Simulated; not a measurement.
# Sn2N4S4C4, PBE: a self-consistent calculation at fixed positions

Program: an electronic-structure code (development build), plane waves with its own PAW datasets. The cell is strained, with displaced atoms. It was generated, and needn't be a real material.

## Input

Lengths are in Å, energies in eV and positions fractional. Keys for the starting density, mixing and convergence are left out.

```yaml
crystal:
  lattice:
    - [5.692153, -0.016522, -0.039402]
    - [-0.301728, 5.043845, -0.022404]
    - [1.823292, 1.316634, 10.174262]
  atoms:
    - { symbol: Sn, position: [0.190117, 0.175097, 0.253269] }
    - { symbol: Sn, position: [0.813965, 0.829477, 0.744133] }
    - { symbol: "N", position: [0.775569, 0.083034, 0.910046] }
    - { symbol: "N", position: [0.226391, 0.914782, 0.092907] }
    - { symbol: "N", position: [0.416573, 0.864639, 0.346485] }
    - { symbol: "N", position: [0.587443, 0.140361, 0.648971] }
    - { symbol: S, position: [0.854939, 0.732185, 0.404014] }
    - { symbol: S, position: [0.138519, 0.264643, 0.593569] }
    - { symbol: C, position: [0.595786, 0.813639, 0.370394] }
    - { symbol: C, position: [0.403621, 0.186054, 0.625638] }
    - { symbol: C, position: [0.75195, 0.20028, 0.999038] }
    - { symbol: C, position: [0.250058, 0.805199, 0.998999] }
    - { symbol: S, position: [0.715775, 0.381989, 0.126349] }
    - { symbol: S, position: [0.283777, 0.621858, 0.874213] }
kpoints:
  mp_grid: { grid: [3, 4, 2], shift: [0.5, 0.5, 0.5] }
magnetization:
  spin_polarized: false
scf:
  occupations: { method: fermi_dirac }
  lower_state_search: "off"
hamiltonian:
  pseudopotentials: { kind: paw }
  xc: pbe
basis:
  ecutwfc: 420
```

## Result

- Free energy: -18193.8346 eV per cell, -1299.5596 eV per atom (its zero depends on the PAW datasets)
- Energy extrapolated to zero smearing: -18193.8346 eV per cell
- Valence electrons: 88
- k-points at the start of the run: 12
- Spin: not polarised

Electrons near each atom are the smooth valence density's integral over a sphere (radii in Å: Sn 1.40, N 1.02, S 1.32, C 1.06). The spheres may overlap, only waves up to 11 Å⁻¹ are summed, and the values aren't ionic charges.

| Atom | Electrons |
|---|---|
| Sn 1 | 11.99 |
| Sn 2 | 11.98 |
| N 3 | 5.40 |
| N 4 | 5.36 |
| N 5 | 5.45 |
| N 6 | 5.40 |
| S 7 | 5.63 |
| S 8 | 5.58 |
| C 9 | 5.02 |
| C 10 | 4.91 |
| C 11 | 4.85 |
| C 12 | 4.79 |
| S 13 | 5.52 |
| S 14 | 5.55 |

Long-wave Fourier components of the smooth valence density, as its integral over the cell times exp(-iG·r), in electrons:

| h k l | d, Å | Re | Im |
|---|---|---|---|
| 0 0 1 | 10.193 | 2.66 | -0.28 |
| 1 0 0 | 5.592 | 0.96 | 0.10 |
| 1 0 1 | 5.314 | -13.3 | 0.22 |
| 0 0 2 | 5.096 | -11.9 | -0.38 |
| 0 1 0 | 5.004 | 20.5 | -0.13 |
| 0 1 1 | 4.730 | -7.33 | 0.31 |
| 1 0 -1 | 4.575 | 18.6 | -0.73 |
| 0 1 -1 | 4.287 | 5.66 | -0.09 |
| 1 0 2 | 4.148 | -6.45 | 0.03 |
| 1 -1 0 | 3.893 | 6.14 | 0.00 |
| 0 1 2 | 3.815 | -23.8 | -0.40 |
| 1 -1 1 | 3.669 | -17.6 | -0.01 |
| 1 1 1 | 3.617 | -4.43 | 0.52 |
| 1 -1 -1 | 3.605 | -4.16 | 0.00 |

This state isn't known to be the ground state.
